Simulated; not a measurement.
# Mg2Cu4O6, PBEsol: a self-consistent calculation at fixed positions

Program: an electronic-structure code (development build), plane waves with its own PAW datasets. The cell is strained, with displaced atoms. It was generated, and needn't be a real material.

## Input

Lengths are in Å, energies in eV and positions fractional. Keys for the starting density, mixing and convergence are left out.

```yaml
crystal:
  lattice:
    - [3.986545, -0.015844, -0.019015]
    - [-0.037037, 9.198021, 0.063331]
    - [-0.015165, 0.021607, 3.055291]
  atoms:
    - { symbol: Mg, position: [0.205829, 0.245906, 0.282508] }
    - { symbol: Mg, position: [0.720372, 0.733817, 0.645111] }
    - { symbol: Cu, position: [0.692947, 0.056765, 0.814041] }
    - { symbol: Cu, position: [0.760823, 0.404273, 0.845664] }
    - { symbol: Cu, position: [0.240819, 0.9024, 0.160957] }
    - { symbol: Cu, position: [0.264283, 0.577022, 0.214362] }
    - { symbol: O, position: [0.784462, 0.252069, 0.47803] }
    - { symbol: O, position: [0.280576, 0.72933, 0.519609] }
    - { symbol: O, position: [0.25292, 0.101115, 0.837401] }
    - { symbol: O, position: [0.229064, 0.412043, 0.882583] }
    - { symbol: O, position: [0.785287, 0.888608, 0.096687] }
    - { symbol: O, position: [0.728357, 0.59672, 0.186809] }
kpoints:
  mp_grid: { grid: [5, 2, 6], shift: [0.0, 0.0, 0.5] }
magnetization:
  spin_polarized: false
scf:
  occupations: { method: fermi_dirac, width: 0.0565 }
  lower_state_search: "off"
hamiltonian:
  pseudopotentials: { kind: paw }
  xc: pbesol
basis:
  ecutwfc: 420
```

## Result

- Free energy: -33541.3701 eV per cell, -2795.1142 eV per atom (its zero depends on the PAW datasets)
- Energy extrapolated to zero smearing: -33541.3300 eV per cell
- Valence electrons: 132
- k-points at the start of the run: 30
- Spin: not polarised

Electrons near each atom are the smooth valence density's integral over a sphere (radii in Å: Mg 1.40, Cu 1.40, O 0.95). The spheres may overlap, only waves up to 11 Å⁻¹ are summed, and the values aren't ionic charges.

| Atom | Electrons |
|---|---|
| Mg 1 | 10.35 |
| Mg 2 | 10.45 |
| Cu 3 | 19.40 |
| Cu 4 | 19.33 |
| Cu 5 | 19.15 |
| Cu 6 | 19.96 |
| O 7 | 5.73 |
| O 8 | 5.85 |
| O 9 | 5.72 |
| O 10 | 5.74 |
| O 11 | 5.77 |
| O 12 | 5.73 |

Long-wave Fourier components of the smooth valence density, as its integral over the cell times exp(-iG·r), in electrons:

| h k l | d, Å | Re | Im |
|---|---|---|---|
| 0 1 0 | 9.197 | -1.30 | 2.76 |
| 0 2 0 | 4.599 | 13.4 | 3.16 |
| 1 0 0 | 3.986 | -3.22 | -0.92 |
| 1 -1 0 | 3.668 | -16.4 | 5.67 |
| 1 1 0 | 3.647 | 10.4 | -3.08 |
| 0 3 0 | 3.066 | 6.07 | 1.68 |
| 0 0 1 | 3.055 | 21.2 | -2.41 |
| 1 -2 0 | 3.024 | -1.04 | -7.47 |
| 1 2 0 | 3.000 | -8.06 | 9.87 |
| 0 1 1 | 2.911 | 22.2 | 2.78 |
| 0 1 -1 | 2.887 | -15.2 | -9.36 |
| 0 2 1 | 2.561 | 24.9 | 16.1 |
| 0 2 -1 | 2.529 | 28.2 | 7.97 |
| 1 -3 0 | 2.439 | -43.0 | 8.05 |

This state isn't known to be the ground state.
